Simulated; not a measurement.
# Co4C4O12, PBE +U: a self-consistent calculation at fixed positions

Program: an electronic-structure code (development build), plane waves with its own PAW datasets. The cell is a known structure type with other elements put in, at an estimated volume. It was generated, and needn't be a real material.

## Input

Lengths are in Å, energies in eV and positions fractional. Keys for the starting density, mixing and convergence are left out.

```yaml
crystal:
  lattice:
    - [9.02648557, 0.0, 0.0]
    - [-2.2566219, 3.90858525, 0.0]
    - [-2.2566219, 1.30286141, 4.87481919]
  atoms:
    - { symbol: Co, position: [0.0, 0.0, 0.0], spin: 3.0 }
    - { symbol: Co, position: [0.5, 0.0, 0.0], spin: 3.0 }
    - { symbol: Co, position: [0.25, 0.5, 0.5], spin: -3.0 }
    - { symbol: Co, position: [0.75, 0.5, 0.5], spin: -3.0 }
    - { symbol: C, position: [0.125, 0.75, 0.75] }
    - { symbol: C, position: [0.625, 0.75, 0.75] }
    - { symbol: C, position: [0.375, 0.25, 0.25] }
    - { symbol: C, position: [0.875, 0.25, 0.25] }
    - { symbol: O, position: [0.2639, 0.75, 0.75] }
    - { symbol: O, position: [0.7639, 0.75, 0.75] }
    - { symbol: O, position: [0.125, 0.0278, 0.75] }
    - { symbol: O, position: [0.625, 0.0278, 0.75] }
    - { symbol: O, position: [0.4861, 0.4722, 0.75] }
    - { symbol: O, position: [0.9861, 0.4722, 0.75] }
    - { symbol: O, position: [0.2361, 0.25, 0.25] }
    - { symbol: O, position: [0.7361, 0.25, 0.25] }
    - { symbol: O, position: [0.375, 0.9722, 0.25] }
    - { symbol: O, position: [0.875, 0.9722, 0.25] }
    - { symbol: O, position: [0.0139, 0.5278, 0.25] }
    - { symbol: O, position: [0.5139, 0.5278, 0.25] }
kpoints:
  mp_grid: { grid: [3, 5, 4], shift: [0.0, 0.5, 0.5] }
magnetization:
  spin_polarized: true
scf:
  occupations: { method: fermi_dirac }
hamiltonian:
  pseudopotentials: { kind: paw }
  xc: pbe
  hubbard:
    projectors: all-electron-ortho-atomic
    sites: [{ species: Co, l: d, u: 7.61, j: 0.94 }]
basis:
  ecutwfc: 420
```

## Result

- Free energy: -28305.5361 eV per cell, -1415.2768 eV per atom (its zero depends on the PAW datasets)
- Energy extrapolated to zero smearing: -28305.5361 eV per cell
- Valence electrons: 156
- k-points at the start of the run: 30
- Spin: collinear
- Total spin moment of the cell: about 0.0 μB

Electrons near each atom are the smooth valence density's integral over a sphere (radii in Å: Co 1.39, C 1.06, O 0.95). The spheres may overlap, only waves up to 11 Å⁻¹ are summed, and the values aren't ionic charges. The spin moments are the program's own, from other spheres that don't overlap.

| Atom | Electrons | Spin moment, μB |
|---|---|---|
| Co 1 | 16.61 | 2.62 |
| Co 2 | 16.61 | 2.62 |
| Co 3 | 16.61 | -2.62 |
| Co 4 | 16.61 | -2.62 |
| C 5 | 6.39 | 0.00 |
| C 6 | 6.39 | 0.00 |
| C 7 | 6.39 | 0.00 |
| C 8 | 6.39 | 0.00 |
| O 9 | 6.09 | 0.00 |
| O 10 | 6.09 | 0.00 |
| O 11 | 6.09 | 0.00 |
| O 12 | 6.09 | 0.00 |
| O 13 | 6.09 | 0.00 |
| O 14 | 6.09 | 0.00 |
| O 15 | 6.09 | 0.00 |
| O 16 | 6.09 | 0.00 |
| O 17 | 6.09 | 0.00 |
| O 18 | 6.09 | 0.00 |
| O 19 | 6.09 | 0.00 |
| O 20 | 6.09 | 0.00 |

Long-wave Fourier components of the smooth valence density, as its integral over the cell times exp(-iG·r), in electrons:

| h k l | d, Å | Re | Im |
|---|---|---|---|
| 0 1 1 | 3.447 | 31.0 | 0.00 |
| 2 -1 0 | 3.447 | 31.0 | 0.00 |
| 2 0 -1 | 3.447 | 31.0 | 0.00 |
| 0 1 -1 | 2.670 | 64.5 | 0.00 |
| 2 -1 -2 | 2.670 | 64.5 | 0.00 |
| 2 0 1 | 2.670 | 64.5 | 0.00 |
| 0 0 2 | 2.437 | -7.94 | 0.00 |
| 2 -2 -1 | 2.257 | 29.1 | 0.00 |
| 2 1 0 | 2.257 | 29.1 | 0.00 |
| 4 -1 -1 | 2.257 | 29.1 | 0.00 |
| 2 -2 0 | 2.048 | 29.1 | 0.00 |
| 2 -2 -2 | 2.048 | -29.1 | 0.00 |
| 2 1 -1 | 2.048 | -29.1 | 0.00 |
| 2 1 1 | 2.048 | 29.1 | 0.00 |

This state isn't known to be the ground state.
